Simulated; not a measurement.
# Cr2F10Ca2, r2SCAN: a self-consistent calculation at fixed positions

Program: an electronic-structure code (development build), plane waves with its own PAW datasets. The cell is a known structure type with other elements put in, at an estimated volume. It was generated, and needn't be a real material.

## Input

Lengths are in Å, energies in eV and positions fractional. Keys for the starting density, mixing and convergence are left out.

```yaml
crystal:
  lattice:
    - [2.886007, 3.286476, 3.461305]
    - [2.886007, -3.286476, 3.461305]
    - [3.251634, 0.0, -6.922609]
  atoms:
    - { symbol: Cr, position: [0.0, 0.0, 0.0], spin: 3.0 }
    - { symbol: Cr, position: [0.0, 0.0, 0.5], spin: 3.0 }
    - { symbol: F, position: [0.9096, 0.0904, 0.75] }
    - { symbol: F, position: [0.0904, 0.9096, 0.25] }
    - { symbol: F, position: [0.7118, 0.3104, 0.4691] }
    - { symbol: F, position: [0.6896, 0.2882, 0.0309] }
    - { symbol: F, position: [0.2882, 0.6896, 0.5309] }
    - { symbol: F, position: [0.3104, 0.7118, 0.9691] }
    - { symbol: F, position: [0.7505, 0.7917, 0.3818] }
    - { symbol: F, position: [0.2083, 0.2495, 0.1182] }
    - { symbol: F, position: [0.2495, 0.2083, 0.6182] }
    - { symbol: F, position: [0.7917, 0.7505, 0.8818] }
    - { symbol: Ca, position: [0.5418, 0.4582, 0.75] }
    - { symbol: Ca, position: [0.4582, 0.5418, 0.25] }
kpoints:
  mp_grid: { grid: [4, 4, 3], shift: [0.5, 0.5, 0.0] }
magnetization:
  spin_polarized: true
scf:
  occupations: { method: fermi_dirac }
hamiltonian:
  pseudopotentials: { kind: paw }
  xc: r2scan
basis:
  ecutwfc: 500
```

## Result

- Free energy: -18527.2755 eV per cell, -1323.3768 eV per atom (its zero depends on the PAW datasets)
- Energy extrapolated to zero smearing: -18527.2755 eV per cell
- Valence electrons: 118
- k-points at the start of the run: 16
- Spin: collinear
- Total spin moment of the cell: about 6.0 μB

Electrons near each atom are the smooth valence density's integral over a sphere (radii in Å: Cr 1.40, F 0.96, Ca 1.40). The spheres may overlap, only waves up to 11 Å⁻¹ are summed, and the values aren't ionic charges. The spin moments are the program's own, from other spheres that don't overlap.

| Atom | Electrons | Spin moment, μB |
|---|---|---|
| Cr 1 | 13.86 | 2.38 |
| Cr 2 | 13.86 | 2.38 |
| F 3 | 6.77 | 0.01 |
| F 4 | 6.77 | 0.01 |
| F 5 | 6.75 | 0.01 |
| F 6 | 6.75 | 0.01 |
| F 7 | 6.75 | 0.01 |
| F 8 | 6.75 | 0.01 |
| F 9 | 6.77 | 0.03 |
| F 10 | 6.77 | 0.03 |
| F 11 | 6.77 | 0.03 |
| F 12 | 6.77 | 0.03 |
| Ca 13 | 8.50 | 0.00 |
| Ca 14 | 8.50 | 0.00 |

Long-wave Fourier components of the smooth valence density, as its integral over the cell times exp(-iG·r), in electrons:

| h k l | d, Å | Re | Im |
|---|---|---|---|
| 1 0 0 | 5.121 | 14.8 | 0.00 |
| 0 1 0 | 5.121 | 14.8 | 0.00 |
| 1 0 -1 | 4.767 | 6.46 | 0.00 |
| 0 1 -1 | 4.767 | -6.46 | 0.00 |
| 1 1 0 | 4.084 | 47.8 | 0.00 |
| 1 0 1 | 3.679 | -4.42 | 0.00 |
| 0 1 1 | 3.679 | 4.42 | 0.00 |
| 0 0 2 | 3.465 | 19.6 | 0.00 |
| 1 1 -2 | 3.461 | 20.3 | 0.00 |
| 0 1 -2 | 3.305 | 37.9 | 0.00 |
| 1 0 -2 | 3.305 | 37.9 | 0.00 |
| 1 -1 0 | 3.287 | 38.0 | 0.00 |
| 1 -1 1 | 2.970 | -3.01 | 0.00 |
| 1 -1 -1 | 2.970 | 3.01 | 0.00 |

This state isn't known to be the ground state.
